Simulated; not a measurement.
# Cd2Sm2Cs2Se6, PBE: a self-consistent calculation at fixed positions

Program: an electronic-structure code (development build), plane waves with its own PAW datasets. The cell is a known structure type with other elements put in, then strained and with its atoms displaced. It was generated, and needn't be a real material.

## Input

Lengths are in Å, energies in eV and positions fractional. Keys for the starting density, mixing and convergence are left out.

```yaml
crystal:
  lattice:
    - [4.412036, -0.012862, -0.02046]
    - [2.229005, -7.798391, 0.132972]
    - [0.053032, 0.207688, -11.297784]
  atoms:
    - { symbol: Cd, position: [0.450943, 0.085911, 0.753863] }
    - { symbol: Cd, position: [0.511874, 0.921463, 0.241762] }
    - { symbol: Sm, position: [0.008186, 0.004792, 0.997413] }
    - { symbol: Sm, position: [0.986021, 0.996531, 0.495576] }
    - { symbol: Cs, position: [0.707776, 0.515499, 0.761965] }
    - { symbol: Cs, position: [0.257635, 0.487696, 0.251164] }
    - { symbol: Se, position: [0.361299, 0.24825, 0.936623] }
    - { symbol: Se, position: [0.631826, 0.743248, 0.449326] }
    - { symbol: Se, position: [0.6461, 0.744626, 0.055674] }
    - { symbol: Se, position: [0.363323, 0.269005, 0.553044] }
    - { symbol: Se, position: [0.071331, 0.870325, 0.753293] }
    - { symbol: Se, position: [0.972437, 0.124386, 0.248035] }
kpoints:
  mp_grid: { grid: [4, 3, 2], shift: [0.0, 0.0, 0.5] }
magnetization:
  spin_polarized: false
scf:
  occupations: { method: fermi_dirac }
  lower_state_search: "off"
hamiltonian:
  pseudopotentials: { kind: paw }
  xc: pbe
basis:
  ecutwfc: 420
```

## Result

- Free energy: -77160.2324 eV per cell, -6430.0194 eV per atom (its zero depends on the PAW datasets)
- Energy extrapolated to zero smearing: -77159.4088 eV per cell
- Valence electrons: 186
- k-points at the start of the run: 12
- Spin: not polarised

Electrons near each atom are the smooth valence density's integral over a sphere (radii in Å: Cd 1.40, Sm 1.40, Cs 1.40, Se 1.40). The spheres may overlap, only waves up to 11 Å⁻¹ are summed, and the values aren't ionic charges.

| Atom | Electrons |
|---|---|
| Cd 1 | 18.84 |
| Cd 2 | 18.85 |
| Sm 3 | 13.61 |
| Sm 4 | 13.58 |
| Cs 5 | 6.71 |
| Cs 6 | 6.70 |
| Se 7 | 15.14 |
| Se 8 | 14.97 |
| Se 9 | 15.05 |
| Se 10 | 14.95 |
| Se 11 | 15.04 |
| Se 12 | 15.11 |

Long-wave Fourier components of the smooth valence density, as its integral over the cell times exp(-iG·r), in electrons:

| h k l | d, Å | Re | Im |
|---|---|---|---|
| 0 0 1 | 11.292 | 2.00 | 0.76 |
| 0 1 0 | 7.788 | 64.2 | -0.27 |
| 0 1 -1 | 6.524 | -12.8 | 0.81 |
| 0 1 1 | 6.303 | 18.7 | -1.22 |
| 0 0 2 | 5.646 | -6.56 | 2.12 |
| 0 1 -2 | 4.653 | -17.7 | 0.83 |
| 0 1 2 | 4.493 | -12.8 | 1.92 |
| 1 1 0 | 4.252 | -22.7 | -4.83 |
| 1 0 0 | 4.238 | -19.6 | -6.74 |
| 1 0 1 | 3.993 | 18.3 | -2.66 |
| 1 1 -1 | 3.980 | 22.1 | -4.02 |
| 1 1 1 | 3.978 | -26.6 | -2.28 |
| 1 0 -1 | 3.943 | -17.5 | 1.49 |
| 0 2 0 | 3.894 | -4.66 | -0.32 |

This state isn't known to be the ground state.
